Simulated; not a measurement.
# GeBaAg2Se4, PBE: a self-consistent calculation at fixed positions

Program: an electronic-structure code (development build), plane waves with its own PAW datasets. The cell is strained, with displaced atoms. It was generated, and needn't be a real material.

## Input

Lengths are in Å, energies in eV and positions fractional. Keys for the starting density, mixing and convergence are left out.

```yaml
crystal:
  lattice:
    - [-3.695555, 3.700504, 4.297944]
    - [3.606135, -3.808977, 4.316932]
    - [3.521218, 3.639561, -4.393405]
  atoms:
    - { symbol: Ge, position: [0.503672, 0.502025, 0.006039] }
    - { symbol: Ba, position: [0.998151, 0.995779, 0.99652] }
    - { symbol: Ag, position: [0.707741, 0.206999, 0.502299] }
    - { symbol: Ag, position: [0.286646, 0.787476, 0.501356] }
    - { symbol: Se, position: [0.847053, 0.846743, 0.382521] }
    - { symbol: Se, position: [0.478733, 0.474426, 0.629547] }
    - { symbol: Se, position: [0.16069, 0.539985, 0.012139] }
    - { symbol: Se, position: [0.527008, 0.149919, 0.994694] }
kpoints:
  mp_grid: { grid: [3, 4, 4], shift: [0.0, 0.5, 0.5] }
magnetization:
  spin_polarized: false
scf:
  occupations: { method: fermi_dirac }
  lower_state_search: "off"
hamiltonian:
  pseudopotentials: { kind: paw }
  xc: pbe
basis:
  ecutwfc: 420
```

## Result

- Free energy: -47307.5789 eV per cell, -5913.4474 eV per atom (its zero depends on the PAW datasets)
- Energy extrapolated to zero smearing: -47307.5776 eV per cell
- Valence electrons: 126
- k-points at the start of the run: 24
- Spin: not polarised

Electrons near each atom are the smooth valence density's integral over a sphere (radii in Å: Ge 1.40, Ba 1.40, Ag 1.40, Se 1.40). The spheres may overlap, only waves up to 11 Å⁻¹ are summed, and the values aren't ionic charges.

| Atom | Electrons |
|---|---|
| Ge 1 | 13.16 |
| Ba 2 | 7.29 |
| Ag 3 | 17.93 |
| Ag 4 | 18.00 |
| Se 5 | 15.10 |
| Se 6 | 15.03 |
| Se 7 | 15.05 |
| Se 8 | 15.04 |

Long-wave Fourier components of the smooth valence density, as the integral over the cell of the density times exp(-iG·r), in electrons:

| h k l | d, Å | Re | Im |
|---|---|---|---|
| 0 1 -1 | 5.657 | -25.6 | -1.21 |
| 1 0 -1 | 5.548 | -8.00 | -0.17 |
| 1 0 0 | 5.511 | -25.8 | 0.34 |
| 0 1 0 | 5.429 | -8.25 | 1.89 |
| 1 -1 0 | 5.235 | -6.50 | -0.78 |
| 0 0 1 | 4.990 | -6.38 | 0.22 |
| 1 1 -1 | 4.306 | -31.1 | -0.97 |
| 1 -1 1 | 3.666 | 9.91 | 0.34 |
| 1 -1 -1 | 3.560 | 7.40 | -0.47 |
| 0 2 -1 | 3.330 | 35.1 | -35.7 |
| 2 0 -1 | 3.321 | 34.5 | -35.0 |
| 1 1 -2 | 3.315 | 34.5 | 38.7 |
| 1 1 0 | 3.207 | 35.3 | 35.5 |
| 1 -2 1 | 3.116 | 6.99 | -24.0 |

This state isn't known to be the ground state.
